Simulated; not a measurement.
# H2Hf, r2SCAN: a self-consistent calculation at fixed positions

Program: an electronic-structure code (development build), plane waves with its own PAW datasets. The cell matches entry 2310961 of the Crystallography Open Database, at 1.049 times its volume per atom.

## Input

Lengths are in Å, energies in eV and positions fractional. Keys for the starting density, mixing and convergence are left out.

```yaml
crystal:
  lattice:
    - [-1.76675, 1.76675, 2.215295]
    - [1.76675, -1.76675, 2.215295]
    - [1.76675, 1.76675, -2.215295]
  atoms:
    - { symbol: H, position: [0.75, 0.25, 0.5] }
    - { symbol: H, position: [0.25, 0.75, 0.5] }
    - { symbol: Hf, position: [0.0, 0.0, 0.0] }
kpoints:
  mp_grid: { grid: [6, 6, 7], shift: [0.0, 0.0, 0.5] }
magnetization:
  spin_polarized: false
scf:
  occupations: { method: fermi_dirac }
  lower_state_search: "off"
hamiltonian:
  pseudopotentials: { kind: paw }
  xc: r2scan
basis:
  ecutwfc: 500
```

## Result

- Free energy: -15766.5057 eV per cell, -5255.5019 eV per atom (its zero depends on the PAW datasets)
- Energy extrapolated to zero smearing: -15766.4948 eV per cell
- Valence electrons: 28
- k-points at the start of the run: 76
- Spin: not polarised

Electrons near each atom are the smooth valence density's integral over a sphere (radii in Å: H 0.66, Hf 1.40). The spheres may overlap, only waves up to 11 Å⁻¹ are summed, and the values aren't ionic charges.

| Atom | Electrons |
|---|---|
| H 1 | 0.73 |
| H 2 | 0.73 |
| Hf 3 | 24.02 |

Long-wave Fourier components of the smooth valence density, as its integral over the cell times exp(-iG·r), in electrons:

| h k l | d, Å | Re | Im |
|---|---|---|---|
| 0 1 0 | 2.763 | 16.3 | 0.00 |
| 0 1 -1 | 2.763 | 16.4 | 0.00 |
| 1 0 0 | 2.763 | 16.3 | 0.00 |
| 1 0 -1 | 2.763 | 16.4 | 0.00 |
| 1 -1 0 | 2.499 | 14.0 | 0.00 |
| 0 0 1 | 2.499 | 14.0 | 0.00 |
| 1 1 -1 | 2.215 | 12.5 | 0.00 |
| 1 -1 1 | 1.767 | 11.1 | 0.00 |
| 1 -1 -1 | 1.767 | 11.1 | 0.00 |
| 0 2 -1 | 1.658 | 10.1 | 0.00 |
| 1 1 0 | 1.658 | 10.1 | 0.00 |
| 1 1 -2 | 1.658 | 10.1 | 0.00 |
| 2 0 -1 | 1.658 | 10.1 | 0.00 |
| 0 1 1 | 1.488 | 7.72 | 0.00 |

This state isn't known to be the ground state.
